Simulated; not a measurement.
# Pb2O6Rb4, PBE: a self-consistent calculation at fixed positions

Program: an electronic-structure code (development build), plane waves with its own PAW datasets. The cell is a slab in vacuum. It was generated, and needn't be a real material.

## Input

Lengths are in Å, energies in eV and positions fractional. Keys for the starting density, mixing and convergence are left out.

```yaml
crystal:
  lattice:
    - [6.443931, 0.0, 0.0]
    - [2.313904, -6.049202, 0.0]
    - [0.0, 0.0, 20.8969487]
  atoms:
    - { symbol: Pb, position: [0.928976, 0.094624, 0.46209625] }
    - { symbol: Pb, position: [0.128911, 0.896974, 0.58565774] }
    - { symbol: O, position: [0.138845, 0.060005, 0.52694339] }
    - { symbol: O, position: [0.879329, 0.852913, 0.38970274] }
    - { symbol: O, position: [0.870716, 0.885744, 0.52082763] }
    - { symbol: O, position: [0.084232, 0.116042, 0.38591252] }
    - { symbol: O, position: [0.594786, 0.398341, 0.47018608] }
    - { symbol: O, position: [0.428244, 0.574667, 0.61408749] }
    - { symbol: Rb, position: [0.228973, 0.488768, 0.44374898] }
    - { symbol: Rb, position: [0.845928, 0.467242, 0.59255074] }
    - { symbol: Rb, position: [0.540972, 0.829489, 0.46068963] }
    - { symbol: Rb, position: [0.505337, 0.17226, 0.58412725] }
kpoints:
  mp_grid: { grid: [3, 3, 1], shift: [0.0, 0.5, 0.0] }
magnetization:
  spin_polarized: false
scf:
  occupations: { method: fermi_dirac }
hamiltonian:
  pseudopotentials: { kind: paw }
  xc: pbe
basis:
  ecutwfc: 420
efield:
  axis: 3
  dipole_correction: true
```

## Result

- Free energy: -40273.2150 eV per cell, -3356.1012 eV per atom (its zero depends on the PAW datasets)
- Energy extrapolated to zero smearing: -40273.0375 eV per cell
- Valence electrons: 100
- k-points at the start of the run: 5
- Spin: not polarised

Electrons near each atom are the smooth valence density's integral over a sphere (radii in Å: Pb 1.40, O 0.95, Rb 1.40). The spheres may overlap, only waves up to 11 Å⁻¹ are summed, and the values aren't ionic charges.

| Atom | Electrons |
|---|---|
| Pb 1 | 12.86 |
| Pb 2 | 13.15 |
| O 3 | 6.21 |
| O 4 | 5.35 |
| O 5 | 5.73 |
| O 6 | 5.51 |
| O 7 | 5.51 |
| O 8 | 5.46 |
| Rb 9 | 7.55 |
| Rb 10 | 7.49 |
| Rb 11 | 7.52 |
| Rb 12 | 7.52 |

Long-wave Fourier components of the smooth valence density, as its integral over the cell times exp(-iG·r), in electrons:

| h k l | d, Å | Re | Im |
|---|---|---|---|
| 0 0 1 | 20.897 | -88.2 | 4.60 |
| 0 0 2 | 10.448 | 58.1 | -6.51 |
| 0 0 3 | 6.966 | -22.4 | 4.49 |
| 0 1 0 | 6.049 | 18.9 | 0.28 |
| 1 0 0 | 6.019 | 16.0 | -0.96 |
| 0 1 1 | 5.811 | -19.6 | -3.82 |
| 0 1 -1 | 5.811 | -15.5 | 4.53 |
| 1 0 1 | 5.784 | -10.5 | -5.70 |
| 1 0 -1 | 5.784 | -17.3 | 5.84 |
| 1 1 0 | 5.322 | 24.9 | -1.10 |
| 0 1 2 | 5.235 | 17.3 | 3.00 |
| 0 1 -2 | 5.235 | 10.7 | -6.78 |
| 0 0 4 | 5.224 | -5.69 | 0.80 |
| 1 0 2 | 5.215 | 3.25 | 9.87 |

This state isn't known to be the ground state.
